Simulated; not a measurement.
# Ti8Zr4H, PBE: a self-consistent calculation at fixed positions

Program: an electronic-structure code (development build), plane waves with its own PAW datasets. The cell is a crystal's, with a point defect. It was generated, and needn't be a real material.

## Input

Lengths are in Å, energies in eV and positions fractional. Keys for the starting density, mixing and convergence are left out.

```yaml
crystal:
  lattice:
    - [8.081249, 4.610366, 0.060623]
    - [2.706664, -4.632757, -0.002522]
    - [-0.030635, -0.020779, -5.659576]
  atoms:
    - { symbol: Ti, position: [0.336765, 0.992216, 0.76074], spin: 1.0 }
    - { symbol: Ti, position: [0.835781, 0.550689, 0.757107], spin: -1.0 }
    - { symbol: Ti, position: [0.170383, 0.486001, 0.241869], spin: 1.0 }
    - { symbol: Ti, position: [0.671916, 0.002193, 0.25563], spin: -1.0 }
    - { symbol: Zr, position: [0.164434, 0.539049, 0.718767], spin: 0.0 }
    - { symbol: Zr, position: [0.686871, 0.989057, 0.786566], spin: 0.0 }
    - { symbol: Zr, position: [0.3311, 0.963288, 0.282696], spin: 0.0 }
    - { symbol: Zr, position: [0.832263, 0.513087, 0.241303], spin: 0.0 }
    - { symbol: Ti, position: [0.994429, 0.983646, 0.027864], spin: 1.0 }
    - { symbol: Ti, position: [0.490655, 0.528003, 0.980333], spin: -1.0 }
    - { symbol: Ti, position: [0.999509, 0.992582, 0.531612], spin: 1.0 }
    - { symbol: Ti, position: [0.489481, 0.48273, 0.538362], spin: -1.0 }
    - { symbol: H, position: [0.818831, 0.120806, 0.40868], spin: 0.0 }
kpoints:
  mp_grid: { grid: [2, 4, 3], shift: [0.0, 0.5, 0.0] }
magnetization:
  spin_polarized: true
scf:
  occupations: { method: fermi_dirac }
hamiltonian:
  pseudopotentials: { kind: paw }
  xc: pbe
total_charge: -1
basis:
  ecutwfc: 420
```

## Result

- Free energy: -36733.7348 eV per cell, -2825.6719 eV per atom (its zero depends on the PAW datasets)
- Energy extrapolated to zero smearing: -36733.3849 eV per cell
- Valence electrons: 146
- k-points at the start of the run: 12
- Spin: collinear
- Total spin moment of the cell: about -0.9 μB

Electrons near each atom are the smooth valence density's integral over a sphere (radii in Å: Ti 1.40, Zr 1.40, H 0.66). The spheres may overlap, only waves up to 11 Å⁻¹ are summed, and the values aren't ionic charges. The spin moments are the program's own, from other spheres that don't overlap.

| Atom | Electrons | Spin moment, μB |
|---|---|---|
| Ti 1 | 10.74 | 0.28 |
| Ti 2 | 10.81 | 0.29 |
| Ti 3 | 10.73 | 0.14 |
| Ti 4 | 10.89 | 0.14 |
| Zr 5 | 10.04 | 0.04 |
| Zr 6 | 10.06 | 0.07 |
| Zr 7 | 10.01 | 0.07 |
| Zr 8 | 10.00 | 0.07 |
| Ti 9 | 10.64 | -0.49 |
| Ti 10 | 10.67 | -0.45 |
| Ti 11 | 10.72 | -0.31 |
| Ti 12 | 10.66 | -0.48 |
| H 13 | 0.71 | 0.00 |

Long-wave Fourier components of the smooth valence density, as its integral over the cell times exp(-iG·r), in electrons:

| h k l | d, Å | Re | Im |
|---|---|---|---|
| 1 0 0 | 9.303 | 1.94 | 0.63 |
| 0 0 1 | 5.659 | -0.28 | 3.28 |
| 0 1 0 | 5.365 | 1.38 | 10.2 |
| 1 0 -1 | 4.863 | -1.09 | 6.88 |
| 1 0 1 | 4.807 | -0.40 | 1.60 |
| 1 1 0 | 4.668 | 3.46 | 5.06 |
| 2 0 0 | 4.651 | -1.22 | 5.69 |
| 1 -1 0 | 4.627 | 3.27 | 1.52 |
| 0 1 1 | 3.896 | -4.15 | 0.50 |
| 0 1 -1 | 3.892 | 4.43 | 5.28 |
| 2 0 -1 | 3.617 | 5.48 | -4.13 |
| 1 1 -1 | 3.611 | -2.63 | -3.15 |
| 1 -1 -1 | 3.595 | -5.82 | -2.75 |
| 1 1 1 | 3.591 | 0.31 | 0.48 |

This state isn't known to be the ground state.
